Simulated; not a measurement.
# NiO2H2, r2SCAN with spin-orbit coupling: a self-consistent calculation at fixed positions

Program: an electronic-structure code (development build), plane waves with its own PAW datasets. The cell is strained, with displaced atoms. It was generated, and needn't be a real material.

## Input

Lengths are in Å, energies in eV and positions fractional. Keys for the starting density, mixing and convergence are left out.

```yaml
crystal:
  lattice:
    - [3.075753, -0.086151, -0.025859]
    - [-1.612486, 2.684707, 0.009943]
    - [-0.038092, -0.005079, 4.6703]
  atoms:
    - { symbol: Ni, position: [0.971832, 0.988453, 0.985743], spin: 2, spin_axis: [0.99957, -0.028, -0.0084] }
    - { symbol: O, position: [0.340416, 0.618058, 0.199866] }
    - { symbol: O, position: [0.659647, 0.337621, 0.814434] }
    - { symbol: H, position: [0.33466, 0.69787, 0.441891] }
    - { symbol: H, position: [0.662011, 0.32691, 0.582436] }
kpoints:
  mp_grid: { grid: [7, 7, 4], shift: [0.5, 0.5, 0.5] }
magnetization:
  noncollinear: true
  spin_orbit: true
scf:
  occupations: { method: gaussian, width: 0.0826 }
hamiltonian:
  pseudopotentials: { kind: paw_fr }
  xc: r2scan
basis:
  ecutwfc: 500
```

## Result

- Free energy: -7011.6271 eV per cell, -1402.3254 eV per atom (its zero depends on the PAW datasets)
- Energy extrapolated to zero smearing: -7011.6271 eV per cell
- Valence electrons: 32
- k-points at the start of the run: 196
- Spin: spinor wavefunctions
- Total spin moment of the cell: about (2.0, -0.1, 0.0) μB

Electrons near each atom are the smooth valence density's integral over a sphere (radii in Å: Ni 1.38, O 0.95, H 0.66). The spheres may overlap, only waves up to 11 Å⁻¹ are summed, and the values aren't ionic charges. The spin moments are the program's own, under a smooth weight round each atom that overlaps its neighbours', so an atom can show some of a neighbour's spin and they needn't add up to the total.

| Atom | Electrons | Spin moment (x, y, z), μB |
|---|---|---|
| Ni 1 | 18.26 | 1.64, -0.05, -0.01 |
| O 2 | 5.77 | 0.30, -0.01, 0.00 |
| O 3 | 5.86 | 0.34, -0.01, 0.00 |
| H 4 | 0.70 | 0.09, 0.00, 0.00 |
| H 5 | 0.81 | 0.10, 0.00, 0.00 |

Long-wave Fourier components of the smooth valence density, as the integral over the cell of the density times exp(-iG·r), in electrons:

| h k l | d, Å | Re | Im |
|---|---|---|---|
| 0 0 1 | 4.670 | 18.1 | 1.30 |
| 1 -1 0 | 2.722 | 9.72 | 1.65 |
| 0 1 0 | 2.639 | 7.14 | 0.21 |
| 1 0 0 | 2.592 | 7.57 | 2.22 |
| 1 -1 -1 | 2.365 | 4.59 | 0.90 |
| 1 -1 1 | 2.338 | 17.8 | 1.23 |
| 0 0 2 | 2.335 | 6.39 | 2.54 |
| 0 1 -1 | 2.300 | 4.96 | -1.43 |
| 0 1 1 | 2.294 | 15.6 | 2.14 |
| 1 0 -1 | 2.281 | 16.5 | 1.26 |
| 1 0 1 | 2.252 | 4.29 | 3.34 |
| 1 -1 -2 | 1.784 | 7.64 | -0.55 |
| 1 -1 2 | 1.761 | 12.6 | 1.74 |
| 0 1 -2 | 1.751 | 9.44 | -0.99 |

This state isn't known to be the ground state.
